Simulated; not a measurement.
# Bi4Ce2Au2, PBE: a self-consistent calculation at fixed positions

Program: an electronic-structure code (development build), plane waves with its own PAW datasets. The cell matches entry 1561798 of the Crystallography Open Database, at 1.028 times its volume per atom.

## Input

Lengths are in Å, energies in eV and positions fractional. Keys for the starting density, mixing and convergence are left out.

```yaml
crystal:
  lattice:
    - [4.66132322, 0.0, 0.0]
    - [0.0, 4.66132322, 0.0]
    - [0.0, 0.0, 10.00887719]
  atoms:
    - { symbol: Bi, position: [0.25, 0.25, 0.8189] }
    - { symbol: Bi, position: [0.75, 0.75, 0.1811] }
    - { symbol: Ce, position: [0.75, 0.75, 0.7615], spin: 1.0 }
    - { symbol: Ce, position: [0.25, 0.25, 0.2385], spin: -1.0 }
    - { symbol: Bi, position: [0.75, 0.25, 0.5] }
    - { symbol: Bi, position: [0.25, 0.75, 0.5] }
    - { symbol: Au, position: [0.75, 0.25, 0.0] }
    - { symbol: Au, position: [0.25, 0.75, 0.0] }
kpoints:
  mp_grid: { grid: [4, 4, 2], shift: [0.5, 0.5, 0.5] }
magnetization:
  spin_polarized: true
scf:
  occupations: { method: fermi_dirac }
hamiltonian:
  pseudopotentials: { kind: paw }
  xc: pbe
basis:
  ecutwfc: 420
```

## Result

- Free energy: -89040.7512 eV per cell, -11130.0939 eV per atom (its zero depends on the PAW datasets)
- Energy extrapolated to zero smearing: -89040.5759 eV per cell
- Valence electrons: 122
- k-points at the start of the run: 3
- Spin: collinear
- Total spin moment of the cell: about 0.0 μB

Electrons near each atom are the smooth valence density's integral over a sphere (radii in Å: Bi 1.40, Ce 1.40, Au 1.40). The spheres may overlap, only waves up to 11 Å⁻¹ are summed, and the values aren't ionic charges. The spin moments are the program's own, from other spheres that don't overlap.

| Atom | Electrons | Spin moment, μB |
|---|---|---|
| Bi 1 | 12.92 | -0.01 |
| Bi 2 | 12.92 | 0.01 |
| Ce 3 | 9.30 | 0.84 |
| Ce 4 | 9.30 | -0.84 |
| Bi 5 | 12.86 | 0.00 |
| Bi 6 | 12.86 | 0.00 |
| Au 7 | 17.85 | 0.00 |
| Au 8 | 17.85 | 0.00 |

Long-wave Fourier components of the smooth valence density, as the integral over the cell of the density times exp(-iG·r), in electrons:

| h k l | d, Å | Re | Im |
|---|---|---|---|
| 0 0 1 | 10.009 | 21.5 | 0.00 |
| 0 0 2 | 5.004 | 23.6 | 0.00 |
| 0 1 1 | 4.226 | 5.04 | 0.00 |
| 0 1 -1 | 4.226 | -5.04 | 0.00 |
| 1 0 1 | 4.226 | 5.04 | 0.00 |
| 1 0 -1 | 4.226 | -5.04 | 0.00 |
| 0 1 2 | 3.411 | 12.0 | 0.00 |
| 0 1 -2 | 3.411 | -12.0 | 0.00 |
| 1 0 2 | 3.411 | 12.0 | 0.00 |
| 1 0 -2 | 3.411 | -12.0 | 0.00 |
| 0 0 3 | 3.336 | -11.2 | 0.00 |
| 1 1 0 | 3.296 | 14.9 | 0.00 |
| 1 -1 0 | 3.296 | -14.9 | 0.00 |
| 1 1 1 | 3.131 | 0.19 | 0.00 |

This state isn't known to be the ground state. An open f shell has many self-consistent states, and a run often ends in a higher one.
